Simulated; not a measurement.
# HoTe, r2SCAN: a self-consistent calculation at fixed positions

Program: an electronic-structure code (development build), plane waves with its own PAW datasets. The cell is a known structure type with other elements put in, then strained and with its atoms displaced. It was generated, and needn't be a real material.

## Input

Lengths are in Å, energies in eV and positions fractional. Keys for the starting density, mixing and convergence are left out.

```yaml
crystal:
  lattice:
    - [-0.094918, 3.016793, 2.953129]
    - [3.095927, -0.146773, 3.004983]
    - [3.02248, 2.9952, -0.073326]
  atoms:
    - { symbol: Ho, position: [0.00814, 0.988017, 0.00802] }
    - { symbol: Te, position: [0.517431, 0.468515, 0.512746] }
kpoints:
  mp_grid: { grid: [5, 5, 5], shift: [0.0, 0.5, 0.0] }
magnetization:
  spin_polarized: false
scf:
  occupations: { method: fermi_dirac }
  lower_state_search: standard
hamiltonian:
  pseudopotentials: { kind: paw }
  xc: r2scan
basis:
  ecutwfc: 500
```

## Result

- Free energy: -18326.3664 eV per cell, -9163.1832 eV per atom (its zero depends on the PAW datasets)
- Energy extrapolated to zero smearing: -18326.1699 eV per cell
- Valence electrons: 37
- k-points at the start of the run: 63
- Spin: not polarised

Electrons near each atom are the smooth valence density's integral over a sphere (radii in Å: Ho 1.40, Te 1.40). The spheres may overlap, only waves up to 11 Å⁻¹ are summed, and the values aren't ionic charges.

| Atom | Electrons |
|---|---|
| Ho 1 | 18.96 |
| Te 2 | 14.35 |

Long-wave Fourier components of the smooth valence density, as its integral over the cell times exp(-iG·r), in electrons:

| h k l | d, Å | Re | Im |
|---|---|---|---|
| 0 1 0 | 3.644 | 4.41 | -1.03 |
| 1 0 0 | 3.561 | 4.28 | 0.42 |
| 0 0 1 | 3.533 | 4.25 | 0.11 |
| 1 1 1 | 3.420 | 4.23 | -0.48 |
| 0 1 1 | 3.103 | 23.6 | 1.49 |
| 1 0 1 | 3.074 | 23.2 | -3.21 |
| 1 1 0 | 3.014 | 23.0 | 1.16 |
| 1 -1 0 | 2.246 | 17.3 | -3.45 |
| 0 1 -1 | 2.198 | 16.9 | 3.16 |
| 1 0 -1 | 2.171 | 17.0 | -0.20 |
| 1 2 1 | 2.153 | 16.7 | 1.84 |
| 1 1 2 | 2.127 | 16.6 | -1.24 |
| 2 1 1 | 2.109 | 16.4 | -1.42 |
| 1 -1 1 | 1.901 | 3.68 | 0.51 |

This state isn't known to be the ground state.
